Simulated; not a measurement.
# LiRuN2, a composed functional: a self-consistent calculation at fixed positions

Program: an electronic-structure code (development build), plane waves with its own PAW datasets. The cell is a known structure type with other elements put in, then strained and with its atoms displaced. It was generated, and needn't be a real material.

## Input

Lengths are in Å, energies in eV and positions fractional. Keys for the starting density, mixing and convergence are left out.

```yaml
crystal:
  lattice:
    - [1.381541, 2.525623, 0.028304]
    - [-1.434664, 2.556294, 0.030217]
    - [0.014525, -1.637765, 4.850699]
  atoms:
    - { symbol: Li, position: [0.484375, 0.498753, 0.523868] }
    - { symbol: Ru, position: [0.038012, 0.998504, 0.021148] }
    - { symbol: "N", position: [0.239805, 0.220716, 0.74562] }
    - { symbol: "N", position: [0.751501, 0.767922, 0.223012] }
kpoints:
  mp_grid: { grid: [5, 5, 2], shift: [0, 0, 0] }
magnetization:
  spin_polarized: false
scf:
  occupations: { method: fermi_dirac }
hamiltonian:
  pseudopotentials: { kind: paw }
  xc:
    exchange: pbe
    correlation: pbe
    exx: { coeff: 0.266, omega: 0.213 }
basis:
  ecutwfc: 420
```

## Result

The hybrid ran on the mesh above. Its free energy and density were then corrected to a 7×7×4 mesh, by adding the change that a PBE run showed between the two meshes.

- Free energy: -6851.2404 eV per cell, -1712.8101 eV per atom (its zero depends on the PAW datasets)
- Valence electrons: 29
- k-points at the start of the run: 26
- Spin: not polarised

Electrons near each atom are the smooth valence density's integral over a sphere (radii in Å: Li 1.40, Ru 1.40, N 1.02). The spheres may overlap, only waves up to 11 Å⁻¹ are summed, and the values aren't ionic charges.

| Atom | Electrons |
|---|---|
| Li 1 | 3.81 |
| Ru 2 | 16.11 |
| N 3 | 4.84 |
| N 4 | 5.14 |

Long-wave Fourier components of the smooth valence density, as its integral over the cell times exp(-iG·r), in electrons:

| h k l | d, Å | Re | Im |
|---|---|---|---|
| 0 0 1 | 4.869 | 10.9 | -1.26 |
| 1 1 -1 | 2.493 | 4.74 | -1.17 |
| 0 1 0 | 2.455 | 6.88 | 0.09 |
| 0 0 2 | 2.435 | 3.66 | -3.62 |
| 1 1 0 | 2.416 | 3.67 | -1.92 |
| 1 0 0 | 2.411 | 5.91 | -1.98 |
| 0 1 -1 | 2.344 | 3.70 | 1.67 |
| 1 0 -1 | 2.308 | 3.54 | 0.04 |
| 0 1 1 | 2.066 | 11.8 | -0.36 |
| 1 1 -2 | 2.063 | 11.4 | 0.24 |
| 1 0 1 | 2.039 | 11.2 | -1.69 |
| 1 1 1 | 1.939 | 4.10 | -1.77 |
| 0 1 -2 | 1.882 | 2.59 | 1.10 |
| 1 0 -2 | 1.864 | 3.15 | -0.37 |

This state isn't known to be the ground state.
